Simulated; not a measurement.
# SeRb2Cl6, PBE: a self-consistent calculation at fixed positions

Program: an electronic-structure code (development build), plane waves with its own PAW datasets. The cell is strained, with displaced atoms. It was generated, and needn't be a real material.

## Input

Lengths are in Å, energies in eV and positions fractional. Keys for the starting density, mixing and convergence are left out.

```yaml
crystal:
  lattice:
    - [-0.046566, 5.004242, 4.886819]
    - [5.090158, -0.188436, 5.028688]
    - [4.930937, 4.986891, -0.029215]
  atoms:
    - { symbol: Se, position: [0.004606, 0.985551, 0.998476] }
    - { symbol: Rb, position: [0.260467, 0.247841, 0.240396] }
    - { symbol: Rb, position: [0.740673, 0.776378, 0.749204] }
    - { symbol: Cl, position: [0.765326, 0.226593, 0.224946] }
    - { symbol: Cl, position: [0.250896, 0.75696, 0.240547] }
    - { symbol: Cl, position: [0.236309, 0.776051, 0.769623] }
    - { symbol: Cl, position: [0.771673, 0.245426, 0.750145] }
    - { symbol: Cl, position: [0.237722, 0.256585, 0.765964] }
    - { symbol: Cl, position: [0.76153, 0.773149, 0.227334] }
kpoints:
  mp_grid: { grid: [3, 3, 3], shift: [0.0, 0.0, 0.5] }
magnetization:
  spin_polarized: false
scf:
  occupations: { method: fermi_dirac }
  lower_state_search: "off"
hamiltonian:
  pseudopotentials: { kind: paw }
  xc: pbe
basis:
  ecutwfc: 420
```

## Result

- Free energy: -18490.5100 eV per cell, -2054.5011 eV per atom (its zero depends on the PAW datasets)
- Energy extrapolated to zero smearing: -18490.5100 eV per cell
- Valence electrons: 76
- k-points at the start of the run: 14
- Spin: not polarised

Electrons near each atom are the smooth valence density's integral over a sphere (radii in Å: Se 1.40, Rb 1.40, Cl 1.28). The spheres may overlap, only waves up to 11 Å⁻¹ are summed, and the values aren't ionic charges.

| Atom | Electrons |
|---|---|
| Se 1 | 15.03 |
| Rb 2 | 7.45 |
| Rb 3 | 7.45 |
| Cl 4 | 6.23 |
| Cl 5 | 6.17 |
| Cl 6 | 6.27 |
| Cl 7 | 6.17 |
| Cl 8 | 6.18 |
| Cl 9 | 6.23 |

Long-wave Fourier components of the smooth valence density, as the integral over the cell of the density times exp(-iG·r), in electrons:

| h k l | d, Å | Re | Im |
|---|---|---|---|
| 0 1 0 | 5.997 | 18.1 | 0.91 |
| 1 0 0 | 5.775 | 15.7 | -0.49 |
| 0 0 1 | 5.752 | 17.7 | 0.23 |
| 1 1 1 | 5.708 | 16.2 | 0.81 |
| 1 0 1 | 5.085 | 11.4 | 0.21 |
| 0 1 1 | 5.030 | 11.9 | 1.25 |
| 1 1 0 | 4.969 | 11.4 | 1.85 |
| 1 -1 0 | 3.650 | 13.2 | 0.70 |
| 0 1 -1 | 3.615 | 13.2 | 0.94 |
| 1 2 1 | 3.574 | 13.4 | 1.62 |
| 1 1 2 | 3.506 | 13.3 | 0.38 |
| 1 0 -1 | 3.498 | 13.2 | -1.31 |
| 2 1 1 | 3.496 | 13.0 | 1.57 |
| 1 -1 1 | 3.127 | 10.3 | -1.14 |

This state isn't known to be the ground state.
